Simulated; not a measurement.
# SF2, HSE06: a self-consistent calculation at fixed positions

Program: an electronic-structure code (development build), plane waves with its own PAW datasets. The system is an isolated atom, molecule or cluster in a periodic box.

## Input

Lengths are in Å, energies in eV and positions fractional. Keys for the starting density, mixing and convergence are left out.

```yaml
crystal:
  lattice:
    - [9.619908, 0.0, 0.0]
    - [0.0, 9.619908, 0.0]
    - [0.0, 0.0, 9.619908]
  atoms:
    - { symbol: S, position: [0.5, 0.5, 0.5] }
    - { symbol: F, position: [0.630417497, 0.5, 0.590474598] }
    - { symbol: F, position: [0.369582503, 0.5, 0.590474598] }
kpoints:
  mp_grid: { grid: [1, 1, 1], shift: [0, 0, 0] }
magnetization:
  spin_polarized: false
scf:
  occupations: { method: fermi_dirac }
hamiltonian:
  pseudopotentials: { kind: paw }
  xc: hse06
basis:
  ecutwfc: 420
```

## Result

- Free energy: -2515.9120 eV per cell, -838.6373 eV per atom (its zero depends on the PAW datasets)
- Valence electrons: 20
- k-points at the start of the run: 1
- Spin: not polarised

Electrons near each atom are the smooth valence density's integral over a sphere (radii in Å: S 1.32, F 0.96). The spheres may overlap, only waves up to 11 Å⁻¹ are summed, and the values aren't ionic charges.

| Atom | Electrons |
|---|---|
| S 1 | 7.20 |
| F 2 | 6.86 |
| F 3 | 6.86 |

Long-wave Fourier components of the smooth valence density, as its integral over the cell times exp(-iG·r), in electrons:

| h k l | d, Å | Re | Im |
|---|---|---|---|
| 0 0 1 | 9.620 | -17.0 | 7.35 |
| 0 1 0 | 9.620 | -19.0 | 0.00 |
| 1 0 0 | 9.620 | -14.8 | 0.00 |
| 0 1 1 | 6.802 | 16.1 | -7.17 |
| 0 1 -1 | 6.802 | 16.1 | 7.17 |
| 1 0 1 | 6.802 | 12.6 | -4.83 |
| 1 0 -1 | 6.802 | 12.6 | 4.83 |
| 1 1 0 | 6.802 | 14.0 | 0.00 |
| 1 -1 0 | 6.802 | 14.0 | 0.00 |
| 1 1 1 | 5.554 | -12.0 | 4.72 |
| 1 1 -1 | 5.554 | -12.0 | -4.72 |
| 1 -1 1 | 5.554 | -12.0 | 4.72 |
| 1 -1 -1 | 5.554 | -12.0 | -4.72 |
| 0 0 2 | 4.810 | 9.51 | -11.4 |

This state isn't known to be the ground state.
